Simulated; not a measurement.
# As4Tl4Ti2Li2, PBE: a self-consistent calculation at fixed positions

Program: an electronic-structure code (development build), plane waves with its own PAW datasets. The cell is a stack of two films. It was generated, and needn't be a real material.

## Input

Lengths are in Å, energies in eV and positions fractional. Keys for the starting density, mixing and convergence are left out.

```yaml
crystal:
  lattice:
    - [7.363255, -0.025306, 0.023877]
    - [-0.015224, 4.487139, 0.015497]
    - [0.027704, 0.029889, 8.515467]
  atoms:
    - { symbol: As, position: [0.798336, 0.717748, 0.142126] }
    - { symbol: As, position: [0.381347, 0.210938, 0.389742] }
    - { symbol: Tl, position: [0.083935, 0.726365, 0.394969] }
    - { symbol: Tl, position: [0.094944, 0.229777, 0.134965] }
    - { symbol: Tl, position: [0.392834, 0.722462, 0.129139] }
    - { symbol: Tl, position: [0.79261, 0.222593, 0.394001] }
    - { symbol: Ti, position: [0.556459, 0.955875, 0.893208] }
    - { symbol: Ti, position: [0.711023, 0.449684, 0.678107] }
    - { symbol: As, position: [0.389969, 0.4501, 0.795488] }
    - { symbol: As, position: [0.876765, 0.966876, 0.785887] }
    - { symbol: Li, position: [0.215364, 0.955455, 0.688413] }
    - { symbol: Li, position: [0.061249, 0.460124, 0.893486] }
kpoints:
  mp_grid: { grid: [3, 4, 2], shift: [0.5, 0.0, 0.5] }
magnetization:
  spin_polarized: false
scf:
  occupations: { method: fermi_dirac }
  lower_state_search: "off"
hamiltonian:
  pseudopotentials: { kind: paw }
  xc: pbe
basis:
  ecutwfc: 420
```

## Result

- Free energy: -70609.4705 eV per cell, -5884.1225 eV per atom (its zero depends on the PAW datasets)
- Energy extrapolated to zero smearing: -70609.3349 eV per cell
- Valence electrons: 142
- k-points at the start of the run: 12
- Spin: not polarised

Electrons near each atom are the smooth valence density's integral over a sphere (radii in Å: As 1.40, Tl 1.40, Ti 1.40, Li 1.40). The spheres may overlap, only waves up to 11 Å⁻¹ are summed, and the values aren't ionic charges.

| Atom | Electrons |
|---|---|
| As 1 | 13.84 |
| As 2 | 13.77 |
| Tl 3 | 11.32 |
| Tl 4 | 11.38 |
| Tl 5 | 11.38 |
| Tl 6 | 11.34 |
| Ti 7 | 10.84 |
| Ti 8 | 10.72 |
| As 9 | 14.14 |
| As 10 | 14.10 |
| Li 11 | 2.62 |
| Li 12 | 2.92 |

Long-wave Fourier components of the smooth valence density, as its integral over the cell times exp(-iG·r), in electrons:

| h k l | d, Å | Re | Im |
|---|---|---|---|
| 0 0 1 | 8.515 | 7.42 | -3.64 |
| 1 0 0 | 7.363 | -3.10 | 7.04 |
| 1 0 1 | 5.588 | -16.1 | -10.7 |
| 1 0 -1 | 5.552 | 6.34 | 12.4 |
| 0 1 0 | 4.487 | 0.74 | -1.51 |
| 0 0 2 | 4.258 | -23.2 | 13.8 |
| 0 1 1 | 3.981 | 6.37 | 17.1 |
| 0 1 -1 | 3.958 | -0.26 | 19.0 |
| 1 -1 0 | 3.843 | 15.3 | 1.54 |
| 1 1 0 | 3.820 | 0.74 | 12.6 |
| 1 0 2 | 3.696 | 7.16 | -14.8 |
| 2 0 0 | 3.682 | -5.53 | 25.9 |
| 1 0 -2 | 3.675 | -8.48 | 2.15 |
| 1 -1 -1 | 3.506 | 18.3 | 17.8 |

This state isn't known to be the ground state.
